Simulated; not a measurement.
# NiFe, r2SCAN: a self-consistent calculation at fixed positions

Program: an electronic-structure code (development build), plane waves with its own PAW datasets. The cell is a known structure type with other elements put in, then strained and with its atoms displaced. It was generated, and needn't be a real material.

## Input

Lengths are in Å, energies in eV and positions fractional. Keys for the starting density, mixing and convergence are left out.

```yaml
crystal:
  lattice:
    - [2.782029, -0.006485, 0.006481]
    - [-0.006485, 2.812285, 0.016363]
    - [0.006481, 0.016363, 2.818188]
  atoms:
    - { symbol: Ni, position: [0.029282, 0.936128, 0.984767] }
    - { symbol: Fe, position: [0.547109, 0.47515, 0.473065] }
kpoints:
  mp_grid: { grid: [6, 6, 6], shift: [0.0, 0.5, 0.0] }
magnetization:
  spin_polarized: false
scf:
  occupations: { method: fermi_dirac }
  lower_state_search: "off"
hamiltonian:
  pseudopotentials: { kind: paw }
  xc: r2scan
basis:
  ecutwfc: 500
```

## Result

- Free energy: -10329.7044 eV per cell, -5164.8522 eV per atom (its zero depends on the PAW datasets)
- Energy extrapolated to zero smearing: -10329.6360 eV per cell
- Valence electrons: 34
- k-points at the start of the run: 108
- Spin: not polarised

Electrons near each atom are the smooth valence density's integral over a sphere (radii in Å: Ni 1.38, Fe 1.40). The spheres may overlap, only waves up to 11 Å⁻¹ are summed, and the values aren't ionic charges.

| Atom | Electrons |
|---|---|
| Ni 1 | 17.98 |
| Fe 2 | 15.97 |

Long-wave Fourier components of the smooth valence density, as its integral over the cell times exp(-iG·r), in electrons:

| h k l | d, Å | Re | Im |
|---|---|---|---|
| 0 0 1 | 2.818 | 2.27 | -0.60 |
| 0 1 0 | 2.812 | 1.26 | 3.46 |
| 1 0 0 | 2.782 | 2.43 | 0.80 |
| 0 1 1 | 2.002 | 17.1 | 7.65 |
| 1 0 1 | 1.984 | 18.5 | -1.96 |
| 1 -1 0 | 1.982 | 16.1 | -9.34 |
| 0 1 -1 | 1.979 | 18.1 | 3.01 |
| 1 0 -1 | 1.975 | 17.3 | -6.55 |
| 1 1 0 | 1.973 | 18.2 | 1.08 |
| 1 -1 -1 | 1.625 | 1.28 | -1.54 |
| 1 1 1 | 1.625 | 1.54 | 2.44 |
| 1 -1 1 | 1.618 | 1.21 | -2.17 |
| 1 1 -1 | 1.608 | 2.19 | 3.00 |
| 0 0 2 | 1.409 | 12.2 | 3.16 |

This state isn't known to be the ground state.
